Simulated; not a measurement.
# Tm2Cl4, PBE +U: a self-consistent calculation at fixed positions

Program: an electronic-structure code (development build), plane waves with its own PAW datasets. The cell is a known structure type with other elements put in, at an estimated volume. It was generated, and needn't be a real material.

## Input

Lengths are in Å, energies in eV and positions fractional. Keys for the starting density, mixing and convergence are left out.

```yaml
crystal:
  lattice:
    - [3.32658615, 3.32658615, 0.0]
    - [-3.32658615, 3.32658615, 0.0]
    - [0.0, 0.0, 6.65317229]
  atoms:
    - { symbol: Tm, position: [0.0, 0.0, 0.0], spin: 1.0 }
    - { symbol: Tm, position: [0.5, 0.5, 0.5], spin: 1.0 }
    - { symbol: Cl, position: [0.5, 0.0, 0.25] }
    - { symbol: Cl, position: [0.0, 0.5, 0.75] }
    - { symbol: Cl, position: [0.5, 0.0, 0.75] }
    - { symbol: Cl, position: [0.0, 0.5, 0.25] }
kpoints:
  mp_grid: { grid: [4, 4, 3], shift: [0.0, 0.0, 0.5] }
magnetization:
  spin_polarized: true
scf:
  occupations: { method: fermi_dirac }
hamiltonian:
  pseudopotentials: { kind: paw }
  xc: pbe
  hubbard:
    projectors: all-electron-ortho-atomic
    sites: [{ species: Tm, l: f, u_eff: 6.23 }]
basis:
  ecutwfc: 420
```

## Result

- Free energy: -30154.0250 eV per cell, -5025.6708 eV per atom (its zero depends on the PAW datasets)
- Energy extrapolated to zero smearing: -30154.0250 eV per cell
- Valence electrons: 74
- k-points at the start of the run: 12
- Spin: collinear
- Total spin moment of the cell: about 2.0 μB

Electrons near each atom are the smooth valence density's integral over a sphere (radii in Å: Tm 1.40, Cl 1.28). The spheres may overlap, only waves up to 11 Å⁻¹ are summed, and the values aren't ionic charges. The spin moments are the program's own, from other spheres that don't overlap.

| Atom | Electrons | Spin moment, μB |
|---|---|---|
| Tm 1 | 20.86 | 1.00 |
| Tm 2 | 20.86 | 1.00 |
| Cl 3 | 6.29 | 0.00 |
| Cl 4 | 6.29 | 0.00 |
| Cl 5 | 6.29 | 0.00 |
| Cl 6 | 6.29 | 0.00 |

Long-wave Fourier components of the smooth valence density, as the integral over the cell of the density times exp(-iG·r), in electrons:

| h k l | d, Å | Re | Im |
|---|---|---|---|
| 0 1 1 | 3.841 | 35.8 | 0.00 |
| 0 1 -1 | 3.841 | 35.8 | 0.00 |
| 1 0 1 | 3.841 | 35.8 | 0.00 |
| 1 0 -1 | 3.841 | 35.8 | 0.00 |
| 1 1 0 | 3.327 | 17.3 | 0.00 |
| 1 -1 0 | 3.327 | 17.3 | 0.00 |
| 0 0 2 | 3.327 | 17.3 | 0.00 |
| 0 2 0 | 2.352 | 36.2 | 0.00 |
| 2 0 0 | 2.352 | 36.2 | 0.00 |
| 1 1 2 | 2.352 | 36.2 | 0.00 |
| 1 1 -2 | 2.352 | 36.2 | 0.00 |
| 1 -1 2 | 2.352 | 36.2 | 0.00 |
| 1 -1 -2 | 2.352 | 36.2 | 0.00 |
| 1 2 1 | 2.006 | 23.6 | 0.00 |

This state isn't known to be the ground state. An open f shell has many self-consistent states, and a run often ends in a higher one.
